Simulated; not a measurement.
# Pd2F4, BLYP: a self-consistent calculation at fixed positions

Program: an electronic-structure code (development build), plane waves with its own PAW datasets. The cell matches entry 9009078 of the Crystallography Open Database, at 1.049 times its volume per atom.

## Input

Lengths are in Å, energies in eV and positions fractional. Keys for the starting density, mixing and convergence are left out.

```yaml
crystal:
  lattice:
    - [5.010866, 0.0, 0.0]
    - [0.0, 5.010866, 0.0]
    - [0.0, 0.0, 3.421534]
  atoms:
    - { symbol: Pd, position: [0.0, 0.0, 0.0] }
    - { symbol: Pd, position: [0.5, 0.5, 0.5] }
    - { symbol: F, position: [0.302, 0.302, 0.0] }
    - { symbol: F, position: [0.198, 0.802, 0.5] }
    - { symbol: F, position: [0.698, 0.698, 0.0] }
    - { symbol: F, position: [0.802, 0.198, 0.5] }
kpoints:
  mp_grid: { grid: [4, 4, 5], shift: [0.0, 0.0, 0.5] }
magnetization:
  spin_polarized: false
scf:
  occupations: { method: methfessel_paxton, width: 0.0502 }
  lower_state_search: "off"
hamiltonian:
  pseudopotentials: { kind: paw }
  xc: blyp
basis:
  ecutwfc: 420
```

## Result

- Free energy: -17214.4769 eV per cell, -2869.0795 eV per atom (its zero depends on the PAW datasets)
- Energy extrapolated to zero smearing: -17214.4766 eV per cell
- Valence electrons: 64
- k-points at the start of the run: 18
- Spin: not polarised

Electrons near each atom are the smooth valence density's integral over a sphere (radii in Å: Pd 1.40, F 0.96). The spheres may overlap, only waves up to 11 Å⁻¹ are summed, and the values aren't ionic charges.

| Atom | Electrons |
|---|---|
| Pd 1 | 16.96 |
| Pd 2 | 16.96 |
| F 3 | 6.65 |
| F 4 | 6.65 |
| F 5 | 6.65 |
| F 6 | 6.65 |

Long-wave Fourier components of the smooth valence density, as its integral over the cell times exp(-iG·r), in electrons:

| h k l | d, Å | Re | Im |
|---|---|---|---|
| 1 1 0 | 3.543 | 28.1 | 0.00 |
| 1 -1 0 | 3.543 | 28.1 | 0.00 |
| 0 1 1 | 2.826 | 15.3 | 0.00 |
| 0 1 -1 | 2.826 | 15.3 | 0.00 |
| 1 0 1 | 2.826 | 15.3 | 0.00 |
| 1 0 -1 | 2.826 | 15.3 | 0.00 |
| 0 2 0 | 2.505 | 4.36 | 0.00 |
| 2 0 0 | 2.505 | 4.36 | 0.00 |
| 1 1 1 | 2.461 | -17.2 | 0.00 |
| 1 1 -1 | 2.461 | -17.2 | 0.00 |
| 1 -1 1 | 2.461 | 17.2 | 0.00 |
| 1 -1 -1 | 2.461 | 17.2 | 0.00 |
| 1 2 0 | 2.241 | 10.3 | 0.00 |
| 1 -2 0 | 2.241 | -10.3 | 0.00 |

This state isn't known to be the ground state.
